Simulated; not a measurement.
# Lu6Sb2Fe, a composed functional: a self-consistent calculation at fixed positions

Program: an electronic-structure code (development build), plane waves with its own PAW datasets. The cell is strained, with displaced atoms. It was generated, and needn't be a real material.

## Input

Lengths are in Å, energies in eV and positions fractional. Keys for the starting density, mixing and convergence are left out.

```yaml
crystal:
  lattice:
    - [8.216101, -0.010264, -0.052261]
    - [-4.11694, 6.950449, 0.153524]
    - [-0.02692, 0.075772, 4.107793]
  atoms:
    - { symbol: Lu, position: [0.612268, 0.988849, 0.558637] }
    - { symbol: Lu, position: [0.42472, 0.425895, 0.557701] }
    - { symbol: Lu, position: [0.971463, 0.635893, 0.519208] }
    - { symbol: Sb, position: [0.345816, 0.656461, 0.9688] }
    - { symbol: Sb, position: [0.630753, 0.291936, 0.934904] }
    - { symbol: Lu, position: [0.253371, 0.999298, 0.01833] }
    - { symbol: Lu, position: [0.704933, 0.76434, 0.07961] }
    - { symbol: Lu, position: [0.987775, 0.196716, 0.040088] }
    - { symbol: Fe, position: [0.945906, 0.977432, 0.536056] }
kpoints:
  mp_grid: { grid: [3, 3, 5], shift: [0.5, 0.5, 0.5] }
magnetization:
  spin_polarized: false
scf:
  occupations: { method: cold, width: 0.0715 }
  lower_state_search: "off"
hamiltonian:
  pseudopotentials: { kind: paw }
  xc: { exchange: r2scan, correlation: pbe }
basis:
  ecutwfc: 500
```

## Result

- Free energy: -105933.2471 eV per cell, -11770.3608 eV per atom (its zero depends on the PAW datasets)
- Energy extrapolated to zero smearing: -105933.2460 eV per cell
- Valence electrons: 196
- k-points at the start of the run: 23
- Spin: not polarised

Electrons near each atom are the smooth valence density's integral over a sphere (radii in Å: Lu 1.40, Sb 1.40, Fe 1.40). The spheres may overlap, only waves up to 11 Å⁻¹ are summed, and the values aren't ionic charges.

| Atom | Electrons |
|---|---|
| Lu 1 | 22.95 |
| Lu 2 | 22.84 |
| Lu 3 | 22.71 |
| Sb 4 | 13.37 |
| Sb 5 | 13.34 |
| Lu 6 | 22.82 |
| Lu 7 | 23.14 |
| Lu 8 | 22.96 |
| Fe 9 | 15.76 |

Long-wave Fourier components of the smooth valence density, as its integral over the cell times exp(-iG·r), in electrons:

| h k l | d, Å | Re | Im |
|---|---|---|---|
| 1 -1 0 | 7.077 | 24.3 | 8.27 |
| 1 0 0 | 7.064 | -1.88 | 13.2 |
| 0 1 0 | 6.942 | 24.0 | 10.2 |
| 2 -1 0 | 4.108 | -18.3 | -4.81 |
| 0 0 1 | 4.106 | 7.63 | 9.52 |
| 1 -2 0 | 4.036 | -10.6 | 11.2 |
| 1 1 0 | 4.028 | 0.89 | 9.47 |
| 1 -1 -1 | 3.598 | -0.58 | 16.6 |
| 0 1 1 | 3.592 | 23.7 | -15.1 |
| 1 0 1 | 3.561 | 3.02 | -25.8 |
| 2 -2 0 | 3.539 | -11.5 | 28.0 |
| 1 0 -1 | 3.538 | -2.60 | -1.29 |
| 2 0 0 | 3.532 | 20.6 | 4.08 |
| 1 -1 1 | 3.506 | 7.14 | -1.55 |

This state isn't known to be the ground state.
